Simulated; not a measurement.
# Sb2P2O10, a composed functional: a self-consistent calculation at fixed positions

Program: an electronic-structure code (development build), plane waves with its own PAW datasets. The cell is a crystal's, with a point defect. It was generated, and needn't be a real material. It carries a charge of -1 e.

## Input

Lengths are in Å, energies in eV and positions fractional. Keys for the starting density, mixing and convergence are left out.

```yaml
crystal:
  lattice:
    - [3.473887, 3.935876, 0.081595]
    - [3.569617, -4.016805, 0.094076]
    - [3.028185, -0.02683, -6.594692]
  atoms:
    - { symbol: Sb, position: [0.014164, 0.003994, 0.992428] }
    - { symbol: Sb, position: [0.00522, 0.004821, 0.507348] }
    - { symbol: P, position: [0.32862, 0.669021, 0.736872] }
    - { symbol: O, position: [0.661087, 0.331904, 0.24698] }
    - { symbol: O, position: [0.863673, 0.302877, 0.374578] }
    - { symbol: O, position: [0.689855, 0.13026, 0.120258] }
    - { symbol: O, position: [0.133781, 0.676657, 0.643065] }
    - { symbol: O, position: [0.315774, 0.844298, 0.880871] }
    - { symbol: O, position: [0.642014, 0.743341, 0.596377] }
    - { symbol: O, position: [0.264268, 0.359974, 0.888918] }
    - { symbol: P, position: [0.385024, 0.270799, 0.39319] }
    - { symbol: O, position: [0.744562, 0.620266, 0.09392] }
    - { symbol: O, position: [0.9193, 0.083639, 0.747246] }
    - { symbol: O, position: [0.095174, 0.924508, 0.235945] }
kpoints:
  mp_grid: { grid: [4, 4, 3], shift: [0.5, 0.0, 0.0] }
magnetization:
  spin_polarized: false
scf:
  occupations: { method: gaussian, width: 0.0152 }
  lower_state_search: "off"
hamiltonian:
  pseudopotentials: { kind: paw }
  xc: { exchange: { rpbe: 0.44, b88: 0.56 }, correlation: lda }
total_charge: -1
basis:
  ecutwfc: 420
```

## Result

- Free energy: -20403.6265 eV per cell, -1457.4019 eV per atom (its zero depends on the PAW datasets)
- Energy extrapolated to zero smearing: -20403.6257 eV per cell
- Valence electrons: 101
- k-points at the start of the run: 24
- Spin: not polarised

Electrons near each atom are the smooth valence density's integral over a sphere (radii in Å: Sb 1.40, P 1.39, O 0.95). The spheres may overlap, only waves up to 11 Å⁻¹ are summed, and the values aren't ionic charges.

| Atom | Electrons |
|---|---|
| Sb 1 | 13.92 |
| Sb 2 | 14.05 |
| P 3 | 9.54 |
| O 4 | 5.93 |
| O 5 | 5.69 |
| O 6 | 5.64 |
| O 7 | 6.18 |
| O 8 | 5.96 |
| O 9 | 5.87 |
| O 10 | 5.87 |
| P 11 | 6.24 |
| O 12 | 5.58 |
| O 13 | 5.89 |
| O 14 | 5.81 |

Long-wave Fourier components of the smooth valence density, as the integral over the cell of the density times exp(-iG·r), in electrons:

| h k l | d, Å | Re | Im |
|---|---|---|---|
| 0 0 1 | 6.668 | 2.26 | 1.11 |
| 0 1 0 | 5.076 | 23.5 | -0.75 |
| 1 0 0 | 4.965 | 24.7 | 1.82 |
| 0 1 1 | 4.817 | -12.5 | 0.04 |
| 1 0 1 | 4.730 | 13.3 | -0.26 |
| 1 -1 0 | 3.975 | 17.1 | -0.84 |
| 0 1 -1 | 3.547 | 14.9 | -2.20 |
| 1 1 1 | 3.505 | -2.70 | -2.45 |
| 1 0 -1 | 3.505 | -18.0 | -4.26 |
| 1 -1 1 | 3.418 | -15.1 | 0.25 |
| 1 -1 -1 | 3.411 | 16.6 | -6.13 |
| 0 0 2 | 3.334 | 7.36 | -3.27 |
| 0 1 2 | 3.290 | 26.7 | 2.06 |
| 1 0 2 | 3.265 | 25.8 | 0.01 |

This state isn't known to be the ground state.
